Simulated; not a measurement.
# N2Ag2O2C2, PBE: a self-consistent calculation at fixed positions

Program: an electronic-structure code (development build), plane waves with its own PAW datasets. The cell is disordered. It was generated, and needn't be a real material.

## Input

Lengths are in Å, energies in eV and positions fractional. Keys for the starting density, mixing and convergence are left out.

```yaml
crystal:
  lattice:
    - [5.13536, -0.482929, -0.427502]
    - [-0.571918, 5.141567, -0.424401]
    - [-0.030368, -1.06129, 4.851594]
  atoms:
    - { symbol: "N", position: [0.023022, 0.313307, 0.263382] }
    - { symbol: "N", position: [0.670282, 0.337983, 0.810901] }
    - { symbol: Ag, position: [0.776788, 0.789907, 0.274467] }
    - { symbol: Ag, position: [0.19312, 0.854018, 0.823458] }
    - { symbol: O, position: [0.021481, 0.251385, 0.662309] }
    - { symbol: O, position: [0.379071, 0.419809, 0.548356] }
    - { symbol: C, position: [0.321448, 0.427423, 0.009167] }
    - { symbol: C, position: [0.591095, 0.234107, 0.214218] }
kpoints:
  mp_grid: { grid: [4, 4, 4], shift: [0.0, 0.0, 0.5] }
magnetization:
  spin_polarized: false
scf:
  occupations: { method: fermi_dirac }
  lower_state_search: "off"
hamiltonian:
  pseudopotentials: { kind: paw }
  xc: pbe
basis:
  ecutwfc: 420
```

## Result

- Free energy: -17559.6167 eV per cell, -2194.9521 eV per atom (its zero depends on the PAW datasets)
- Energy extrapolated to zero smearing: -17559.5328 eV per cell
- Valence electrons: 68
- k-points at the start of the run: 32
- Spin: not polarised

Electrons near each atom are the smooth valence density's integral over a sphere (radii in Å: N 1.02, Ag 1.40, O 0.95, C 1.06). The spheres may overlap, only waves up to 11 Å⁻¹ are summed, and the values aren't ionic charges.

| Atom | Electrons |
|---|---|
| N 1 | 4.18 |
| N 2 | 4.17 |
| Ag 3 | 17.71 |
| Ag 4 | 17.69 |
| O 5 | 5.26 |
| O 6 | 5.24 |
| C 7 | 2.99 |
| C 8 | 2.98 |

Long-wave Fourier components of the smooth valence density, as its integral over the cell times exp(-iG·r), in electrons:

| h k l | d, Å | Re | Im |
|---|---|---|---|
| 1 0 0 | 5.032 | 7.91 | -1.60 |
| 0 1 0 | 4.839 | 2.66 | 8.32 |
| 0 0 1 | 4.710 | 1.81 | 1.14 |
| 0 1 -1 | 4.065 | -0.76 | 2.66 |
| 1 -1 0 | 3.961 | 9.85 | -5.18 |
| 1 0 -1 | 3.690 | -24.9 | -7.33 |
| 1 -1 1 | 3.285 | 2.68 | -26.2 |
| 1 0 1 | 3.233 | 23.5 | -3.01 |
| 1 1 0 | 3.152 | 3.88 | 2.45 |
| 1 1 -1 | 3.052 | -2.48 | -27.5 |
| 0 1 1 | 2.949 | 9.00 | 6.83 |
| 1 -1 -1 | 2.829 | -18.3 | 7.32 |
| 2 0 0 | 2.516 | -13.9 | -3.99 |
| 0 2 -1 | 2.489 | 6.37 | -3.75 |

This state isn't known to be the ground state.
